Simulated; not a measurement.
# LaSi2Rh2, r2SCAN: a self-consistent calculation at fixed positions

Program: an electronic-structure code (development build), plane waves with its own PAW datasets. The cell is a known structure type with other elements put in, at an estimated volume. It was generated, and needn't be a real material.

## Input

Lengths are in Å, energies in eV and positions fractional. Keys for the starting density, mixing and convergence are left out.

```yaml
crystal:
  lattice:
    - [0.0, 4.06182, 0.0]
    - [4.06182, 0.0, 0.0]
    - [2.03091, 2.03091, -4.997922]
  atoms:
    - { symbol: La, position: [0.0, 0.0, 0.0] }
    - { symbol: Si, position: [0.375, 0.375, 0.25] }
    - { symbol: Si, position: [0.625, 0.625, 0.75] }
    - { symbol: Rh, position: [0.75, 0.25, 0.5] }
    - { symbol: Rh, position: [0.25, 0.75, 0.5] }
kpoints:
  mp_grid: { grid: [5, 5, 4], shift: [0.0, 0.0, 0.5] }
magnetization:
  spin_polarized: false
scf:
  occupations: { method: fermi_dirac }
  lower_state_search: "off"
hamiltonian:
  pseudopotentials: { kind: paw }
  xc: r2scan
basis:
  ecutwfc: 500
```

## Result

- Free energy: -20378.8846 eV per cell, -4075.7769 eV per atom (its zero depends on the PAW datasets)
- Energy extrapolated to zero smearing: -20378.8435 eV per cell
- Valence electrons: 53
- k-points at the start of the run: 30
- Spin: not polarised

Electrons near each atom are the smooth valence density's integral over a sphere (radii in Å: La 1.40, Si 1.40, Rh 1.40). The spheres may overlap, only waves up to 11 Å⁻¹ are summed, and the values aren't ionic charges.

| Atom | Electrons |
|---|---|
| La 1 | 8.30 |
| Si 2 | 3.94 |
| Si 3 | 3.94 |
| Rh 4 | 16.66 |
| Rh 5 | 16.66 |

Long-wave Fourier components of the smooth valence density, as its integral over the cell times exp(-iG·r), in electrons:

| h k l | d, Å | Re | Im |
|---|---|---|---|
| 0 0 1 | 4.998 | -21.2 | 0.00 |
| 0 1 0 | 3.763 | 3.03 | 0.00 |
| 0 1 1 | 3.763 | 3.03 | 0.00 |
| 1 0 0 | 3.763 | 3.03 | 0.00 |
| 1 0 1 | 3.763 | 3.03 | 0.00 |
| 1 1 1 | 2.872 | -15.2 | 0.00 |
| 1 -1 0 | 2.872 | -15.2 | 0.00 |
| 0 1 2 | 2.576 | 3.84 | 0.00 |
| 0 1 -1 | 2.576 | 3.84 | 0.00 |
| 1 0 2 | 2.576 | 3.84 | 0.00 |
| 1 0 -1 | 2.576 | 3.84 | 0.00 |
| 0 0 2 | 2.499 | 19.4 | 0.00 |
| 1 1 0 | 2.490 | 20.5 | 0.00 |
| 1 1 2 | 2.490 | 20.5 | 0.00 |

This state isn't known to be the ground state.
